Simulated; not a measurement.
# Bi2O6Al2, PBE0: a self-consistent calculation at fixed positions

Program: an electronic-structure code (development build), plane waves with its own PAW datasets. The cell matches entry 4002369 of the Crystallography Open Database, at 1.021 times its volume per atom.

## Input

Lengths are in Å, energies in eV and positions fractional. Keys for the starting density, mixing and convergence are left out.

```yaml
crystal:
  lattice:
    - [2.706264, 4.687382, 0.0]
    - [-2.706264, 4.687382, 0.0]
    - [0.0, -3.124922, 4.495236]
  atoms:
    - { symbol: Bi, position: [0.0, 0.0, 0.0] }
    - { symbol: Bi, position: [0.5, 0.5, 0.5] }
    - { symbol: O, position: [0.4907, 0.4354, 0.8743] }
    - { symbol: O, position: [0.9482, 0.4907, 0.8743] }
    - { symbol: O, position: [0.4354, 0.9482, 0.8743] }
    - { symbol: O, position: [0.4482, 0.9354, 0.3743] }
    - { symbol: O, position: [0.9354, 0.9907, 0.3743] }
    - { symbol: O, position: [0.9907, 0.4482, 0.3743] }
    - { symbol: Al, position: [0.2222, 0.2222, 0.6666] }
    - { symbol: Al, position: [0.7222, 0.7222, 0.1666] }
kpoints:
  mp_grid: { grid: [2, 2, 2], shift: [0, 0, 0] }
magnetization:
  spin_polarized: false
scf:
  occupations: { method: methfessel_paxton, width: 0.0499 }
hamiltonian:
  pseudopotentials: { kind: paw }
  xc: pbe0
basis:
  ecutwfc: 420
```

## Result

The hybrid ran on the mesh above. Its free energy and density were then corrected to a 4×4×4 mesh, by adding the change that a PBE run showed between the two meshes.

- Free energy: -29279.9223 eV per cell, -2927.9922 eV per atom (its zero depends on the PAW datasets)
- Valence electrons: 72
- k-points at the start of the run: 4
- Spin: not polarised

Electrons near each atom are the smooth valence density's integral over a sphere (radii in Å: Bi 1.40, O 0.95, Al 1.40). The spheres may overlap, only waves up to 11 Å⁻¹ are summed, and the values aren't ionic charges.

| Atom | Electrons |
|---|---|
| Bi 1 | 12.60 |
| Bi 2 | 12.60 |
| O 3 | 5.80 |
| O 4 | 5.80 |
| O 5 | 5.80 |
| O 6 | 5.80 |
| O 7 | 5.80 |
| O 8 | 5.80 |
| Al 9 | 3.61 |
| Al 10 | 3.61 |

Long-wave Fourier components of the smooth valence density, as its integral over the cell times exp(-iG·r), in electrons:

| h k l | d, Å | Re | Im |
|---|---|---|---|
| 1 1 0 | 3.849 | 9.56 | -6.70 |
| 0 1 -1 | 3.849 | 9.56 | 6.70 |
| 1 0 -1 | 3.849 | 9.56 | 6.70 |
| 0 1 1 | 2.737 | 9.57 | -6.21 |
| 1 0 1 | 2.737 | 9.57 | -6.21 |
| 1 1 -2 | 2.737 | 9.57 | 6.21 |
| 2 1 -1 | 2.706 | 5.82 | 0.00 |
| 1 2 -1 | 2.706 | 5.82 | 0.00 |
| 1 -1 0 | 2.706 | 5.82 | 0.00 |
| 1 2 0 | 2.318 | 3.61 | -3.53 |
| 2 1 0 | 2.318 | -3.61 | 3.53 |
| 2 1 -2 | 2.318 | 3.61 | 3.53 |
| 1 2 -2 | 2.318 | -3.61 | -3.53 |
| 1 -1 1 | 2.318 | 3.61 | -3.53 |

This state isn't known to be the ground state.
